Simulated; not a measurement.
# As4Ge6, r2SCAN: a self-consistent calculation at fixed positions

Program: an electronic-structure code (development build), plane waves with its own PAW datasets. The cell is a known structure type with other elements put in, at an estimated volume. It was generated, and needn't be a real material.

## Input

Lengths are in Å, energies in eV and positions fractional. Keys for the starting density, mixing and convergence are left out.

```yaml
crystal:
  lattice:
    - [0.0, 3.470073, 0.0]
    - [6.19678, -1.735036, 0.0]
    - [0.760647, 0.0, -8.511126]
  atoms:
    - { symbol: As, position: [0.2026, 0.4052, 0.8592] }
    - { symbol: As, position: [0.7974, 0.5948, 0.1408] }
    - { symbol: As, position: [0.6133, 0.2266, 0.5594] }
    - { symbol: As, position: [0.3867, 0.7734, 0.4406] }
    - { symbol: Ge, position: [0.0289, 0.0578, 0.7132] }
    - { symbol: Ge, position: [0.9711, 0.9422, 0.2868] }
    - { symbol: Ge, position: [0.7777, 0.5554, 0.661] }
    - { symbol: Ge, position: [0.2223, 0.4446, 0.339] }
    - { symbol: Ge, position: [0.3744, 0.7488, 0.9645] }
    - { symbol: Ge, position: [0.6256, 0.2512, 0.0355] }
kpoints:
  mp_grid: { grid: [5, 3, 2], shift: [0.0, 0.0, 0.0] }
magnetization:
  spin_polarized: false
scf:
  occupations: { method: fermi_dirac }
  lower_state_search: "off"
hamiltonian:
  pseudopotentials: { kind: paw }
  xc: r2scan
basis:
  ecutwfc: 500
```

## Result

- Free energy: -45270.0668 eV per cell, -4527.0067 eV per atom (its zero depends on the PAW datasets)
- Energy extrapolated to zero smearing: -45270.0239 eV per cell
- Valence electrons: 144
- k-points at the start of the run: 16
- Spin: not polarised

Electrons near each atom are the smooth valence density's integral over a sphere (radii in Å: As 1.40, Ge 1.40). The spheres may overlap, only waves up to 11 Å⁻¹ are summed, and the values aren't ionic charges.

| Atom | Electrons |
|---|---|
| As 1 | 14.60 |
| As 2 | 14.60 |
| As 3 | 14.45 |
| As 4 | 14.45 |
| Ge 5 | 13.02 |
| Ge 6 | 13.02 |
| Ge 7 | 13.04 |
| Ge 8 | 13.04 |
| Ge 9 | 13.00 |
| Ge 10 | 13.00 |

Long-wave Fourier components of the smooth valence density, as its integral over the cell times exp(-iG·r), in electrons:

| h k l | d, Å | Re | Im |
|---|---|---|---|
| 0 0 1 | 8.511 | -2.73 | 0.00 |
| 0 1 0 | 6.172 | -18.6 | 0.00 |
| 0 1 1 | 5.222 | 6.15 | 0.00 |
| 0 1 -1 | 4.798 | -26.1 | 0.00 |
| 0 0 2 | 4.256 | 3.18 | 0.00 |
| 0 1 2 | 3.659 | -11.9 | 0.00 |
| 0 1 -2 | 3.366 | 5.43 | 0.00 |
| 1 -1 0 | 3.341 | -0.76 | 0.00 |
| 1 0 0 | 3.341 | -0.75 | 0.00 |
| 1 0 1 | 3.135 | -0.90 | 0.00 |
| 1 -1 -1 | 3.135 | -0.91 | 0.00 |
| 0 2 0 | 3.086 | -2.04 | 0.00 |
| 1 0 -1 | 3.084 | -1.77 | 0.00 |
| 1 -1 1 | 3.084 | -1.78 | 0.00 |

This state isn't known to be the ground state.
